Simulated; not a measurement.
# GeMg2, a composed functional: a self-consistent calculation at fixed positions

Program: an electronic-structure code (development build), plane waves with its own PAW datasets. The cell matches entry 9009014 of the Crystallography Open Database, at 0.985 times its volume per atom.

## Input

Lengths are in Å, energies in eV and positions fractional. Keys for the starting density, mixing and convergence are left out.

```yaml
crystal:
  lattice:
    - [0.0, 3.173051, 3.173051]
    - [3.173051, 0.0, 3.173051]
    - [3.173051, 3.173051, 0.0]
  atoms:
    - { symbol: Ge, position: [0.0, 0.0, 0.0] }
    - { symbol: Mg, position: [0.25, 0.25, 0.25] }
    - { symbol: Mg, position: [0.75, 0.75, 0.75] }
kpoints:
  mp_grid: { grid: [5, 5, 5], shift: [0.0, 0.0, 0.0] }
magnetization:
  spin_polarized: false
scf:
  occupations: { method: fermi_dirac, width: 0.0516 }
  lower_state_search: "off"
hamiltonian:
  pseudopotentials: { kind: paw }
  xc: { exchange: r2scan, correlation: pbesol }
basis:
  ecutwfc: 500
```

## Result

- Free energy: -8166.2389 eV per cell, -2722.0796 eV per atom (its zero depends on the PAW datasets)
- Energy extrapolated to zero smearing: -8166.2389 eV per cell
- Valence electrons: 34
- k-points at the start of the run: 10
- Spin: not polarised

Electrons near each atom are the smooth valence density's integral over a sphere (radii in Å: Ge 1.40, Mg 1.40). The spheres may overlap, only waves up to 11 Å⁻¹ are summed, and the values aren't ionic charges.

| Atom | Electrons |
|---|---|
| Ge 1 | 13.25 |
| Mg 2 | 8.93 |
| Mg 3 | 8.93 |

Long-wave Fourier components of the smooth valence density, as its integral over the cell times exp(-iG·r), in electrons:

| h k l | d, Å | Re | Im |
|---|---|---|---|
| 0 0 1 | 3.664 | 10.9 | 0.00 |
| 0 1 0 | 3.664 | 10.9 | 0.00 |
| 1 0 0 | 3.664 | 10.9 | 0.00 |
| 1 1 1 | 3.664 | 10.9 | 0.00 |
| 0 1 1 | 3.173 | -4.37 | 0.00 |
| 1 0 1 | 3.173 | -4.37 | 0.00 |
| 1 1 0 | 3.173 | -4.37 | 0.00 |
| 0 1 -1 | 2.244 | 20.2 | 0.00 |
| 1 0 -1 | 2.244 | 20.2 | 0.00 |
| 1 1 2 | 2.244 | 20.2 | 0.00 |
| 1 2 1 | 2.244 | 20.2 | 0.00 |
| 1 -1 0 | 2.244 | 20.2 | 0.00 |
| 2 1 1 | 2.244 | 20.2 | 0.00 |
| 0 1 2 | 1.913 | 6.87 | 0.00 |

This state isn't known to be the ground state.
